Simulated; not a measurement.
# BrI2NLi6, PBE: a self-consistent calculation at fixed positions

Program: an electronic-structure code (development build), plane waves with its own PAW datasets. The cell matches entry 4004106 of the Crystallography Open Database, at 1.009 times its volume per atom.

## Input

Lengths are in Å, energies in eV and positions fractional. Keys for the starting density, mixing and convergence are left out.

```yaml
crystal:
  lattice:
    - [0.0, 4.645022, 4.645022]
    - [4.645022, 0.0, 4.645022]
    - [4.645022, 4.645022, 0.0]
  atoms:
    - { symbol: Br, position: [0.0, 0.0, 0.0] }
    - { symbol: I, position: [0.75, 0.75, 0.75] }
    - { symbol: I, position: [0.25, 0.25, 0.25] }
    - { symbol: "N", position: [0.5, 0.5, 0.5] }
    - { symbol: Li, position: [0.6834, 0.3166, 0.6834] }
    - { symbol: Li, position: [0.6834, 0.3166, 0.3166] }
    - { symbol: Li, position: [0.3166, 0.6834, 0.3166] }
    - { symbol: Li, position: [0.3166, 0.6834, 0.6834] }
    - { symbol: Li, position: [0.6834, 0.6834, 0.3166] }
    - { symbol: Li, position: [0.3166, 0.3166, 0.6834] }
kpoints:
  mp_grid: { grid: [4, 4, 4], shift: [0.0, 0.0, 0.0] }
magnetization:
  spin_polarized: false
scf:
  occupations: { method: fermi_dirac }
  lower_state_search: "off"
hamiltonian:
  pseudopotentials: { kind: paw }
  xc: pbe
basis:
  ecutwfc: 420
```

## Result

- Free energy: -19429.2001 eV per cell, -1942.9200 eV per atom (its zero depends on the PAW datasets)
- Energy extrapolated to zero smearing: -19429.2001 eV per cell
- Valence electrons: 64
- k-points at the start of the run: 8
- Spin: not polarised

Electrons near each atom are the smooth valence density's integral over a sphere (radii in Å: Br 1.40, I 1.40, N 1.02, Li 1.40). The spheres may overlap, only waves up to 11 Å⁻¹ are summed, and the values aren't ionic charges.

| Atom | Electrons |
|---|---|
| Br 1 | 6.08 |
| I 2 | 15.09 |
| I 3 | 15.09 |
| N 4 | 5.16 |
| Li 5 | 3.47 |
| Li 6 | 3.47 |
| Li 7 | 3.47 |
| Li 8 | 3.47 |
| Li 9 | 3.47 |
| Li 10 | 3.47 |

Long-wave Fourier components of the smooth valence density, as its integral over the cell times exp(-iG·r), in electrons:

| h k l | d, Å | Re | Im |
|---|---|---|---|
| 0 0 1 | 5.364 | -5.33 | 0.00 |
| 0 1 0 | 5.364 | -5.33 | 0.00 |
| 1 0 0 | 5.364 | -5.33 | 0.00 |
| 1 1 1 | 5.364 | -5.33 | 0.00 |
| 0 1 1 | 4.645 | -11.2 | 0.00 |
| 1 0 1 | 4.645 | -11.2 | 0.00 |
| 1 1 0 | 4.645 | -11.2 | 0.00 |
| 1 2 1 | 3.284 | 28.1 | 0.00 |
| 2 1 1 | 3.284 | 28.1 | 0.00 |
| 0 1 -1 | 3.284 | 28.1 | 0.00 |
| 1 0 -1 | 3.284 | 28.1 | 0.00 |
| 1 1 2 | 3.284 | 28.1 | 0.00 |
| 1 -1 0 | 3.284 | 28.1 | 0.00 |
| 0 1 2 | 2.801 | -0.55 | 0.00 |

This state isn't known to be the ground state.
